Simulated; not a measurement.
# Sn4Sr2Cu2, r2SCAN: a self-consistent calculation at fixed positions

Program: an electronic-structure code (development build), plane waves with its own PAW datasets. The cell matches entry 7221228 of the Crystallography Open Database, at 1.007 times its volume per atom.

## Input

Lengths are in Å, energies in eV and positions fractional. Keys for the starting density, mixing and convergence are left out.

```yaml
crystal:
  lattice:
    - [4.580274, 0.0, 0.0]
    - [2.290137, -9.796975, 0.0]
    - [0.0, 0.0, -4.530161]
  atoms:
    - { symbol: Sn, position: [0.042, 0.916, 0.75] }
    - { symbol: Sn, position: [0.958, 0.084, 0.25] }
    - { symbol: Sr, position: [0.391, 0.218, 0.75] }
    - { symbol: Sr, position: [0.609, 0.782, 0.25] }
    - { symbol: Sn, position: [0.751, 0.498, 0.75] }
    - { symbol: Sn, position: [0.249, 0.502, 0.25] }
    - { symbol: Cu, position: [0.174, 0.652, 0.75] }
    - { symbol: Cu, position: [0.826, 0.348, 0.25] }
kpoints:
  mp_grid: { grid: [4, 2, 4], shift: [0.0, 0.0, 0.5] }
magnetization:
  spin_polarized: false
scf:
  occupations: { method: fermi_dirac }
  lower_state_search: "off"
hamiltonian:
  pseudopotentials: { kind: paw }
  xc: r2scan
basis:
  ecutwfc: 500
```

## Result

- Free energy: -44531.0864 eV per cell, -5566.3858 eV per atom (its zero depends on the PAW datasets)
- Energy extrapolated to zero smearing: -44531.0496 eV per cell
- Valence electrons: 114
- k-points at the start of the run: 12
- Spin: not polarised

Electrons near each atom are the smooth valence density's integral over a sphere (radii in Å: Sn 1.40, Sr 1.40, Cu 1.40). The spheres may overlap, only waves up to 11 Å⁻¹ are summed, and the values aren't ionic charges.

| Atom | Electrons |
|---|---|
| Sn 1 | 12.39 |
| Sn 2 | 12.39 |
| Sr 3 | 8.01 |
| Sr 4 | 8.01 |
| Sn 5 | 12.32 |
| Sn 6 | 12.32 |
| Cu 7 | 18.58 |
| Cu 8 | 18.58 |

Long-wave Fourier components of the smooth valence density, as its integral over the cell times exp(-iG·r), in electrons:

| h k l | d, Å | Re | Im |
|---|---|---|---|
| 0 1 0 | 9.797 | -21.2 | 0.00 |
| 0 2 0 | 4.899 | 8.84 | 0.00 |
| 1 0 0 | 4.460 | 25.8 | 0.00 |
| 1 1 0 | 4.460 | 25.8 | 0.00 |
| 0 1 1 | 4.112 | -24.7 | 0.00 |
| 0 1 -1 | 4.112 | 24.7 | 0.00 |
| 1 2 0 | 3.750 | -13.0 | 0.00 |
| 1 -1 0 | 3.750 | -13.0 | 0.00 |
| 0 2 1 | 3.326 | 16.8 | 0.00 |
| 0 2 -1 | 3.326 | -16.8 | 0.00 |
| 0 3 0 | 3.266 | 5.90 | 0.00 |
| 1 0 1 | 3.178 | 20.0 | 0.00 |
| 1 0 -1 | 3.178 | -20.0 | 0.00 |
| 1 1 1 | 3.178 | -20.0 | 0.00 |

This state isn't known to be the ground state.
